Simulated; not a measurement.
# F3In, Hartree-Fock: a self-consistent calculation at fixed positions

Program: an electronic-structure code (development build), plane waves with its own PAW datasets. The cell is a known structure type with other elements put in, at an estimated volume. It was generated, and needn't be a real material.

## Input

Lengths are in Å, energies in eV and positions fractional. Keys for the starting density, mixing and convergence are left out.

```yaml
crystal:
  lattice:
    - [4.004642, 0.0, 0.0]
    - [0.0, 4.004642, 0.0]
    - [0.0, 0.0, 4.004642]
  atoms:
    - { symbol: F, position: [0.0, 0.5, 0.5] }
    - { symbol: F, position: [0.5, 0.0, 0.5] }
    - { symbol: F, position: [0.5, 0.5, 0.0] }
    - { symbol: In, position: [0.0, 0.0, 0.0] }
kpoints:
  mp_grid: { grid: [3, 3, 3], shift: [0, 0, 0] }
magnetization:
  spin_polarized: false
scf:
  occupations: { method: fermi_dirac }
hamiltonian:
  pseudopotentials: { kind: paw }
  xc: hf
basis:
  ecutwfc: 420
```

## Result

The hybrid ran on the mesh above. Its free energy and density were then corrected to a 5×5×5 mesh, by adding the change that a PBE run showed between the two meshes.

- Free energy: -7933.8547 eV per cell, -1983.4637 eV per atom (its zero depends on the PAW datasets)
- Valence electrons: 34
- k-points at the start of the run: 4
- Spin: not polarised

Electrons near each atom are the smooth valence density's integral over a sphere (radii in Å: F 0.96, In 1.40). The spheres may overlap, only waves up to 11 Å⁻¹ are summed, and the values aren't ionic charges.

| Atom | Electrons |
|---|---|
| F 1 | 6.73 |
| F 2 | 6.73 |
| F 3 | 6.73 |
| In 4 | 10.24 |

Long-wave Fourier components of the smooth valence density, as the integral over the cell of the density times exp(-iG·r), in electrons:

| h k l | d, Å | Re | Im |
|---|---|---|---|
| 0 0 1 | 4.005 | 2.25 | 0.00 |
| 0 1 0 | 4.005 | 2.25 | 0.00 |
| 1 0 0 | 4.005 | 2.25 | 0.00 |
| 0 1 1 | 2.832 | 1.62 | 0.00 |
| 0 1 -1 | 2.832 | 1.62 | 0.00 |
| 1 0 1 | 2.832 | 1.62 | 0.00 |
| 1 0 -1 | 2.832 | 1.62 | 0.00 |
| 1 1 0 | 2.832 | 1.62 | 0.00 |
| 1 -1 0 | 2.832 | 1.62 | 0.00 |
| 1 1 1 | 2.312 | 19.8 | 0.00 |
| 1 1 -1 | 2.312 | 19.8 | 0.00 |
| 1 -1 1 | 2.312 | 19.8 | 0.00 |
| 1 -1 -1 | 2.312 | 19.8 | 0.00 |
| 0 0 2 | 2.002 | 17.0 | 0.00 |

This state isn't known to be the ground state.
